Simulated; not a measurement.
# Ge2Al2Sr3, PBE: a self-consistent calculation at fixed positions

Program: an electronic-structure code (development build), plane waves with its own PAW datasets. The cell is a known structure type with other elements put in, then strained and with its atoms displaced. It was generated, and needn't be a real material.

## Input

Lengths are in Å, energies in eV and positions fractional. Keys for the starting density, mixing and convergence are left out.

```yaml
crystal:
  lattice:
    - [0.037529, -0.011618, 4.816253]
    - [4.351746, -0.016524, 0.033893]
    - [2.120481, 9.777914, -2.414438]
  atoms:
    - { symbol: Ge, position: [0.414934, 0.625053, 0.709058] }
    - { symbol: Ge, position: [0.62493, 0.410932, 0.245995] }
    - { symbol: Al, position: [0.473696, 0.057914, 0.872585] }
    - { symbol: Al, position: [0.542643, 0.949396, 0.141705] }
    - { symbol: Sr, position: [0.04234, 0.529867, 0.021864] }
    - { symbol: Sr, position: [0.246203, 0.879599, 0.37532] }
    - { symbol: Sr, position: [0.790779, 0.220316, 0.63333] }
kpoints:
  mp_grid: { grid: [4, 4, 2], shift: [0.5, 0.0, 0.0] }
magnetization:
  spin_polarized: false
scf:
  occupations: { method: fermi_dirac }
  lower_state_search: "off"
hamiltonian:
  pseudopotentials: { kind: paw }
  xc: pbe
basis:
  ecutwfc: 420
```

## Result

- Free energy: -20300.1111 eV per cell, -2900.0159 eV per atom (its zero depends on the PAW datasets)
- Energy extrapolated to zero smearing: -20300.0689 eV per cell
- Valence electrons: 64
- k-points at the start of the run: 16
- Spin: not polarised

Electrons near each atom are the smooth valence density's integral over a sphere (radii in Å: Ge 1.40, Al 1.40, Sr 1.40). The spheres may overlap, only waves up to 11 Å⁻¹ are summed, and the values aren't ionic charges.

| Atom | Electrons |
|---|---|
| Ge 1 | 12.90 |
| Ge 2 | 13.06 |
| Al 3 | 1.97 |
| Al 4 | 2.24 |
| Sr 5 | 8.04 |
| Sr 6 | 8.03 |
| Sr 7 | 8.05 |

Long-wave Fourier components of the smooth valence density, as its integral over the cell times exp(-iG·r), in electrons:

| h k l | d, Å | Re | Im |
|---|---|---|---|
| 0 0 1 | 9.780 | -3.08 | -1.49 |
| 0 0 2 | 4.890 | -16.9 | -8.43 |
| 1 0 -1 | 4.681 | 1.00 | 1.57 |
| 1 0 0 | 4.671 | -13.1 | 0.48 |
| 0 1 0 | 4.254 | -15.8 | 1.28 |
| 0 1 1 | 4.241 | -12.1 | 0.23 |
| 1 0 -2 | 3.882 | 12.5 | -7.25 |
| 1 0 1 | 3.865 | 10.3 | -0.59 |
| 0 1 -1 | 3.632 | -0.36 | -0.49 |
| 0 1 2 | 3.607 | 5.29 | 9.35 |
| 0 0 3 | 3.260 | 17.7 | 0.34 |
| 1 1 0 | 3.254 | 22.5 | -6.46 |
| 1 -1 -1 | 3.204 | 22.0 | -1.05 |
| 1 1 -1 | 3.096 | -11.0 | 3.90 |

This state isn't known to be the ground state.
